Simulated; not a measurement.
# O4Cl4Sn4, r2SCAN: a self-consistent calculation at fixed positions

Program: an electronic-structure code (development build), plane waves with its own PAW datasets. The cell is a known structure type with other elements put in, then strained and with its atoms displaced. It was generated, and needn't be a real material.

## Input

Lengths are in Å, energies in eV and positions fractional. Keys for the starting density, mixing and convergence are left out.

```yaml
crystal:
  lattice:
    - [9.781811, 0.138613, -0.127703]
    - [0.064034, 4.41645, 0.057741]
    - [-0.078913, 0.077237, 5.852347]
  atoms:
    - { symbol: O, position: [0.056119, 0.727352, 0.101326] }
    - { symbol: O, position: [0.450784, 0.259228, 0.603895] }
    - { symbol: O, position: [0.547665, 0.738318, 0.398356] }
    - { symbol: O, position: [0.951505, 0.253623, 0.911986] }
    - { symbol: Cl, position: [0.26024, 0.235983, 0.039392] }
    - { symbol: Cl, position: [0.225798, 0.748286, 0.573648] }
    - { symbol: Cl, position: [0.767975, 0.270187, 0.458014] }
    - { symbol: Cl, position: [0.732204, 0.745959, 0.961666] }
    - { symbol: Sn, position: [0.065043, 0.259453, 0.206963] }
    - { symbol: Sn, position: [0.442141, 0.753548, 0.699823] }
    - { symbol: Sn, position: [0.568379, 0.238015, 0.296736] }
    - { symbol: Sn, position: [0.93215, 0.753058, 0.805492] }
kpoints:
  mp_grid: { grid: [2, 4, 3], shift: [0.5, 0.0, 0.0] }
magnetization:
  spin_polarized: false
scf:
  occupations: { method: fermi_dirac }
  lower_state_search: "off"
hamiltonian:
  pseudopotentials: { kind: paw }
  xc: r2scan
basis:
  ecutwfc: 500
```

## Result

- Free energy: -30762.3137 eV per cell, -2563.5261 eV per atom (its zero depends on the PAW datasets)
- Energy extrapolated to zero smearing: -30762.2049 eV per cell
- Valence electrons: 108
- k-points at the start of the run: 12
- Spin: not polarised

Electrons near each atom are the smooth valence density's integral over a sphere (radii in Å: O 0.95, Cl 1.28, Sn 1.40). The spheres may overlap, only waves up to 11 Å⁻¹ are summed, and the values aren't ionic charges.

| Atom | Electrons |
|---|---|
| O 1 | 5.64 |
| O 2 | 5.60 |
| O 3 | 5.63 |
| O 4 | 5.65 |
| Cl 5 | 6.36 |
| Cl 6 | 6.31 |
| Cl 7 | 6.37 |
| Cl 8 | 6.35 |
| Sn 9 | 12.39 |
| Sn 10 | 12.25 |
| Sn 11 | 12.28 |
| Sn 12 | 12.30 |

Long-wave Fourier components of the smooth valence density, as its integral over the cell times exp(-iG·r), in electrons:

| h k l | d, Å | Re | Im |
|---|---|---|---|
| 1 0 0 | 9.776 | 0.29 | 0.66 |
| 0 0 1 | 5.849 | 0.93 | 0.34 |
| 1 0 -1 | 5.080 | 26.2 | 0.42 |
| 1 0 1 | 4.960 | 27.6 | -0.95 |
| 2 0 0 | 4.888 | 26.2 | -2.00 |
| 0 1 0 | 4.414 | -1.35 | 0.00 |
| 1 1 0 | 4.068 | -1.70 | -0.82 |
| 1 -1 0 | 3.979 | -1.24 | 0.12 |
| 2 0 -1 | 3.802 | 31.3 | 0.74 |
| 2 0 1 | 3.702 | -32.1 | -0.11 |
| 0 1 1 | 3.570 | -28.1 | 1.04 |
| 0 1 -1 | 3.479 | 28.2 | -0.20 |
| 1 1 1 | 3.361 | -15.6 | 1.69 |
| 1 -1 -1 | 3.345 | 12.7 | -1.45 |

This state isn't known to be the ground state.
